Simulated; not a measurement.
# MnI2, r2SCAN: a self-consistent calculation at fixed positions

Program: an electronic-structure code (development build), plane waves with its own PAW datasets. The cell is strained, with displaced atoms. It was generated, and needn't be a real material.

## Input

Lengths are in Å, energies in eV and positions fractional. Keys for the starting density, mixing and convergence are left out.

```yaml
crystal:
  lattice:
    - [4.094243, -0.026545, 0.017549]
    - [-2.07011, 3.6317, 0.047397]
    - [0.028771, 0.106335, 6.877199]
  atoms:
    - { symbol: Mn, position: [0.977268, 0.888357, 0.070113] }
    - { symbol: I, position: [0.248178, 0.626786, 0.268466] }
    - { symbol: I, position: [0.643325, 0.336625, 0.760388] }
kpoints:
  mp_grid: { grid: [5, 5, 3], shift: [0.5, 0.5, 0.5] }
magnetization:
  spin_polarized: false
scf:
  occupations: { method: fermi_dirac }
  lower_state_search: "off"
hamiltonian:
  pseudopotentials: { kind: paw }
  xc: r2scan
basis:
  ecutwfc: 500
```

## Result

- Free energy: -18958.0512 eV per cell, -6319.3504 eV per atom (its zero depends on the PAW datasets)
- Energy extrapolated to zero smearing: -18957.9567 eV per cell
- Valence electrons: 49
- k-points at the start of the run: 38
- Spin: not polarised

Electrons near each atom are the smooth valence density's integral over a sphere (radii in Å: Mn 1.40, I 1.40). The spheres may overlap, only waves up to 11 Å⁻¹ are summed, and the values aren't ionic charges.

| Atom | Electrons |
|---|---|
| Mn 1 | 14.13 |
| I 2 | 15.16 |
| I 3 | 15.02 |

Long-wave Fourier components of the smooth valence density, as its integral over the cell times exp(-iG·r), in electrons:

| h k l | d, Å | Re | Im |
|---|---|---|---|
| 0 0 1 | 6.875 | 11.7 | -5.69 |
| 0 1 0 | 3.617 | -5.48 | 5.77 |
| 1 -1 0 | 3.583 | -2.79 | -8.93 |
| 1 0 0 | 3.543 | 4.21 | -0.88 |
| 0 0 2 | 3.437 | -15.1 | -4.64 |
| 0 1 1 | 3.243 | 27.8 | 3.20 |
| 1 -1 -1 | 3.187 | -5.92 | -6.78 |
| 1 0 1 | 3.179 | -9.02 | -8.14 |
| 1 -1 1 | 3.167 | 23.4 | -6.64 |
| 0 1 -1 | 3.161 | -11.7 | 6.45 |
| 1 0 -1 | 3.121 | 26.9 | 14.2 |
| 0 1 2 | 2.531 | 18.9 | -2.34 |
| 1 0 2 | 2.496 | 12.9 | -5.25 |
| 1 -1 -2 | 2.490 | 17.8 | 6.82 |

This state isn't known to be the ground state.
